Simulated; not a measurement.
# Sc2Ce2Si2, PBE: a self-consistent calculation at fixed positions

Program: an electronic-structure code (development build), plane waves with its own PAW datasets. The cell is strained, with displaced atoms. It was generated, and needn't be a real material.

## Input

Lengths are in Å, energies in eV and positions fractional. Keys for the starting density, mixing and convergence are left out.

```yaml
crystal:
  lattice:
    - [-0.053658, 4.4309, 0.044509]
    - [4.384224, -0.053658, -0.01045]
    - [2.184479, 2.106856, -8.128729]
  atoms:
    - { symbol: Sc, position: [0.615515, 0.002213, 0.004196] }
    - { symbol: Sc, position: [0.025641, 0.550186, 0.003393] }
    - { symbol: Ce, position: [0.350062, 0.361384, 0.323404] }
    - { symbol: Ce, position: [0.6627, 0.671073, 0.633642] }
    - { symbol: Si, position: [0.137268, 0.093242, 0.763707] }
    - { symbol: Si, position: [0.896252, 0.819434, 0.258279] }
kpoints:
  mp_grid: { grid: [4, 4, 3], shift: [0.5, 0.5, 0.0] }
magnetization:
  spin_polarized: false
scf:
  occupations: { method: fermi_dirac }
  lower_state_search: "off"
hamiltonian:
  pseudopotentials: { kind: paw }
  xc: pbe
basis:
  ecutwfc: 420
```

## Result

- Free energy: -18696.5639 eV per cell, -3116.0940 eV per atom (its zero depends on the PAW datasets)
- Energy extrapolated to zero smearing: -18696.2318 eV per cell
- Valence electrons: 54
- k-points at the start of the run: 24
- Spin: not polarised

Electrons near each atom are the smooth valence density's integral over a sphere (radii in Å: Sc 1.40, Ce 1.40, Si 1.40). The spheres may overlap, only waves up to 11 Å⁻¹ are summed, and the values aren't ionic charges.

| Atom | Electrons |
|---|---|
| Sc 1 | 9.59 |
| Sc 2 | 9.60 |
| Ce 3 | 9.31 |
| Ce 4 | 9.23 |
| Si 5 | 3.22 |
| Si 6 | 3.32 |

Long-wave Fourier components of the smooth valence density, as its integral over the cell times exp(-iG·r), in electrons:

| h k l | d, Å | Re | Im |
|---|---|---|---|
| 0 0 1 | 8.145 | 8.67 | -2.08 |
| 1 0 0 | 4.296 | -2.83 | 4.11 |
| 1 0 1 | 4.253 | -0.27 | 3.07 |
| 0 1 1 | 4.237 | -1.46 | 2.97 |
| 0 1 0 | 4.228 | -4.87 | 4.08 |
| 0 0 2 | 4.072 | 6.59 | -1.48 |
| 1 0 -1 | 3.466 | 10.5 | 1.69 |
| 0 1 2 | 3.418 | 9.15 | 3.59 |
| 0 1 -1 | 3.403 | 8.78 | -1.29 |
| 1 0 2 | 3.399 | 10.2 | 6.56 |
| 1 -1 0 | 3.154 | 0.76 | 2.89 |
| 1 1 1 | 3.078 | 1.37 | 7.73 |
| 1 -1 -1 | 2.959 | -15.6 | 3.16 |
| 1 -1 1 | 2.924 | -15.4 | 2.49 |

This state isn't known to be the ground state.
